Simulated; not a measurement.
# O4Zr4CdI3, r2SCAN: a self-consistent calculation at fixed positions

Program: an electronic-structure code (development build), plane waves with its own PAW datasets. The cell is a crystal's, with a point defect. It was generated, and needn't be a real material.

## Input

Lengths are in Å, energies in eV and positions fractional. Keys for the starting density, mixing and convergence are left out.

```yaml
crystal:
  lattice:
    - [7.749705, -0.136496, -0.045558]
    - [-0.068248, 3.815807, -0.017778]
    - [3.82316, -0.108591, 8.830858]
  atoms:
    - { symbol: O, position: [0.980743, 0.950311, 0.022943] }
    - { symbol: O, position: [0.536592, 0.982194, 0.988131] }
    - { symbol: O, position: [0.245468, 0.512275, 0.992811] }
    - { symbol: O, position: [0.734096, 0.532579, 0.005693] }
    - { symbol: Zr, position: [0.427521, 0.463892, 0.154059] }
    - { symbol: Zr, position: [0.906774, 0.485973, 0.141215] }
    - { symbol: Zr, position: [0.299588, 0.992011, 0.84979] }
    - { symbol: Zr, position: [0.817359, 0.940817, 0.890151] }
    - { symbol: Cd, position: [0.139509, 0.467038, 0.681181] }
    - { symbol: I, position: [0.663272, 0.524347, 0.679395] }
    - { symbol: I, position: [0.085818, 0.970393, 0.324983] }
    - { symbol: I, position: [0.575597, 0.016134, 0.333883] }
kpoints:
  mp_grid: { grid: [3, 5, 2], shift: [0.5, 0.5, 0.0] }
magnetization:
  spin_polarized: false
scf:
  occupations: { method: fermi_dirac }
  lower_state_search: "off"
hamiltonian:
  pseudopotentials: { kind: paw }
  xc: r2scan
basis:
  ecutwfc: 500
```

## Result

- Free energy: -49917.3310 eV per cell, -4159.7776 eV per atom (its zero depends on the PAW datasets)
- Energy extrapolated to zero smearing: -49917.1766 eV per cell
- Valence electrons: 143
- k-points at the start of the run: 16
- Spin: not polarised

Electrons near each atom are the smooth valence density's integral over a sphere (radii in Å: O 0.95, Zr 1.40, Cd 1.40, I 1.40). The spheres may overlap, only waves up to 11 Å⁻¹ are summed, and the values aren't ionic charges.

| Atom | Electrons |
|---|---|
| O 1 | 5.80 |
| O 2 | 5.71 |
| O 3 | 5.65 |
| O 4 | 5.86 |
| Zr 5 | 9.77 |
| Zr 6 | 9.98 |
| Zr 7 | 9.72 |
| Zr 8 | 10.42 |
| Cd 9 | 18.74 |
| I 10 | 15.12 |
| I 11 | 15.13 |
| I 12 | 15.15 |

Long-wave Fourier components of the smooth valence density, as its integral over the cell times exp(-iG·r), in electrons:

| h k l | d, Å | Re | Im |
|---|---|---|---|
| 0 0 1 | 8.853 | 20.9 | 1.83 |
| 1 0 0 | 7.128 | 3.51 | 0.65 |
| 1 0 1 | 7.065 | 3.79 | 8.37 |
| 1 0 -1 | 4.722 | -2.94 | 1.07 |
| 1 0 2 | 4.668 | 0.13 | 3.50 |
| 0 0 2 | 4.426 | -17.7 | -1.18 |
| 2 0 1 | 3.873 | 3.01 | -0.39 |
| 0 1 0 | 3.814 | -3.68 | 4.05 |
| 2 0 0 | 3.564 | 0.28 | -25.7 |
| 2 0 2 | 3.533 | -2.96 | 20.1 |
| 0 1 -1 | 3.515 | 2.09 | 27.6 |
| 0 1 1 | 3.491 | -0.69 | -18.7 |
| 1 -1 1 | 3.408 | -2.29 | 0.55 |
| 1 -1 0 | 3.404 | 2.62 | -1.51 |

This state isn't known to be the ground state.
